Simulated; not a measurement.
# SmO6MoBa2, PBE: a self-consistent calculation at fixed positions

Program: an electronic-structure code (development build), plane waves with its own PAW datasets. The cell matches entry 4002377 of the Crystallography Open Database, at 1.000 times its volume per atom.

## Input

Lengths are in Å, energies in eV and positions fractional. Keys for the starting density, mixing and convergence are left out.

```yaml
crystal:
  lattice:
    - [-2.99437712, 2.99437712, 4.24959243]
    - [2.99437712, -2.99437712, 4.24959243]
    - [2.99437712, 2.99437712, -4.24959243]
  atoms:
    - { symbol: Sm, position: [0.5, 0.5, 0.0], spin: 5.0 }
    - { symbol: O, position: [0.232, 0.232, 0.0] }
    - { symbol: O, position: [0.768, 0.768, 0.0] }
    - { symbol: Mo, position: [0.0, 0.0, 0.0], spin: 2.0 }
    - { symbol: Ba, position: [0.75, 0.25, 0.5] }
    - { symbol: Ba, position: [0.25, 0.75, 0.5] }
    - { symbol: O, position: [0.2341, 0.2341, 0.4682] }
    - { symbol: O, position: [0.2341, 0.7659, 0.0] }
    - { symbol: O, position: [0.7659, 0.7659, 0.5318] }
    - { symbol: O, position: [0.7659, 0.2341, 0.0] }
kpoints:
  mp_grid: { grid: [4, 4, 4], shift: [0.0, 0.0, 0.0] }
magnetization:
  spin_polarized: true
scf:
  occupations: { method: gaussian, width: 0.1954 }
hamiltonian:
  pseudopotentials: { kind: paw }
  xc: pbe
basis:
  ecutwfc: 420
```

## Result

- Free energy: -28516.2301 eV per cell, -2851.6230 eV per atom (its zero depends on the PAW datasets)
- Energy extrapolated to zero smearing: -28516.1737 eV per cell
- Valence electrons: 86
- k-points at the start of the run: 13
- Spin: collinear
- Total spin moment of the cell: about 6.0 μB

Electrons near each atom are the smooth valence density's integral over a sphere (radii in Å: Sm 1.40, O 0.95, Mo 1.40, Ba 1.40). The spheres may overlap, only waves up to 11 Å⁻¹ are summed, and the values aren't ionic charges. The spin moments are the program's own, from other spheres that don't overlap.

| Atom | Electrons | Spin moment, μB |
|---|---|---|
| Sm 1 | 14.04 | 4.98 |
| O 2 | 5.70 | -0.01 |
| O 3 | 5.70 | -0.01 |
| Mo 4 | 13.32 | 0.40 |
| Ba 5 | 7.35 | 0.01 |
| Ba 6 | 7.35 | 0.01 |
| O 7 | 5.70 | -0.02 |
| O 8 | 5.70 | -0.02 |
| O 9 | 5.70 | -0.02 |
| O 10 | 5.70 | -0.02 |

Long-wave Fourier components of the smooth valence density, as its integral over the cell times exp(-iG·r), in electrons:

| h k l | d, Å | Re | Im |
|---|---|---|---|
| 0 1 0 | 4.896 | 1.84 | 0.00 |
| 0 1 -1 | 4.896 | 1.84 | 0.00 |
| 1 0 0 | 4.896 | 1.84 | 0.00 |
| 1 0 -1 | 4.896 | 1.84 | 0.00 |
| 1 1 -1 | 4.250 | 21.0 | 0.00 |
| 0 0 1 | 4.235 | 21.0 | 0.00 |
| 1 -1 0 | 4.235 | 21.0 | 0.00 |
| 0 2 -1 | 3.000 | 14.4 | 0.00 |
| 1 1 0 | 3.000 | 14.4 | 0.00 |
| 1 1 -2 | 3.000 | 14.4 | 0.00 |
| 2 0 -1 | 3.000 | 14.4 | 0.00 |
| 1 -1 1 | 2.994 | 14.3 | 0.00 |
| 1 -1 -1 | 2.994 | 14.3 | 0.00 |
| 1 2 -2 | 2.561 | -2.17 | 0.00 |

This state isn't known to be the ground state. An open f shell has many self-consistent states, and a run often ends in a higher one.
